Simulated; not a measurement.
# K2MnSe2O6, PBE: a self-consistent calculation at fixed positions

Program: an electronic-structure code (development build), plane waves with its own PAW datasets. The cell is strained, with displaced atoms. It was generated, and needn't be a real material.

## Input

Lengths are in Å, energies in eV and positions fractional. Keys for the starting density, mixing and convergence are left out.

```yaml
crystal:
  lattice:
    - [2.718499, 4.913753, 0.010961]
    - [-2.808532, 4.965733, -0.006329]
    - [0.049171, -3.290199, 6.462352]
  atoms:
    - { symbol: K, position: [0.159343, 0.238455, 0.594725] }
    - { symbol: K, position: [0.801733, 0.789674, 0.383319] }
    - { symbol: Mn, position: [0.016832, 0.998214, 0.990206] }
    - { symbol: Se, position: [0.618222, 0.643181, 0.86617] }
    - { symbol: Se, position: [0.326359, 0.384725, 0.090426] }
    - { symbol: O, position: [0.70601, 0.285557, 0.752491] }
    - { symbol: O, position: [0.729741, 0.781128, 0.784832] }
    - { symbol: O, position: [0.303911, 0.730126, 0.738723] }
    - { symbol: O, position: [0.2319, 0.752044, 0.262879] }
    - { symbol: O, position: [0.685807, 0.221876, 0.230326] }
    - { symbol: O, position: [0.256756, 0.264304, 0.219716] }
kpoints:
  mp_grid: { grid: [4, 4, 3], shift: [0.0, 0.0, 0.0] }
magnetization:
  spin_polarized: false
scf:
  occupations: { method: fermi_dirac }
  lower_state_search: "off"
hamiltonian:
  pseudopotentials: { kind: paw }
  xc: pbe
basis:
  ecutwfc: 420
```

## Result

- Free energy: -21310.5842 eV per cell, -1937.3258 eV per atom (its zero depends on the PAW datasets)
- Energy extrapolated to zero smearing: -21310.4514 eV per cell
- Valence electrons: 101
- k-points at the start of the run: 26
- Spin: not polarised

Electrons near each atom are the smooth valence density's integral over a sphere (radii in Å: K 1.40, Mn 1.40, Se 1.40, O 0.95). The spheres may overlap, only waves up to 11 Å⁻¹ are summed, and the values aren't ionic charges.

| Atom | Electrons |
|---|---|
| K 1 | 7.82 |
| K 2 | 7.83 |
| Mn 3 | 13.87 |
| Se 4 | 17.89 |
| Se 5 | 16.55 |
| O 6 | 5.69 |
| O 7 | 5.87 |
| O 8 | 5.94 |
| O 9 | 5.56 |
| O 10 | 5.62 |
| O 11 | 5.82 |

Long-wave Fourier components of the smooth valence density, as its integral over the cell times exp(-iG·r), in electrons:

| h k l | d, Å | Re | Im |
|---|---|---|---|
| 0 0 1 | 6.464 | 25.3 | 2.91 |
| 1 1 -1 | 4.785 | -10.6 | -1.35 |
| 0 1 0 | 4.710 | -3.51 | 1.67 |
| 1 0 0 | 4.652 | -3.08 | -3.60 |
| 1 1 0 | 4.403 | 7.18 | 1.79 |
| 0 1 -1 | 4.354 | 11.8 | 1.19 |
| 1 0 -1 | 4.281 | 12.0 | 1.19 |
| 1 1 -2 | 3.458 | -17.5 | -0.81 |
| 0 1 1 | 3.424 | -15.2 | -2.87 |
| 1 0 1 | 3.416 | -17.9 | -7.30 |
| 0 0 2 | 3.232 | -10.2 | 1.99 |
| 1 1 1 | 3.052 | 33.2 | 4.31 |
| 0 1 -2 | 3.039 | 37.0 | -8.22 |
| 1 0 -2 | 3.005 | 41.4 | -3.97 |

This state isn't known to be the ground state.
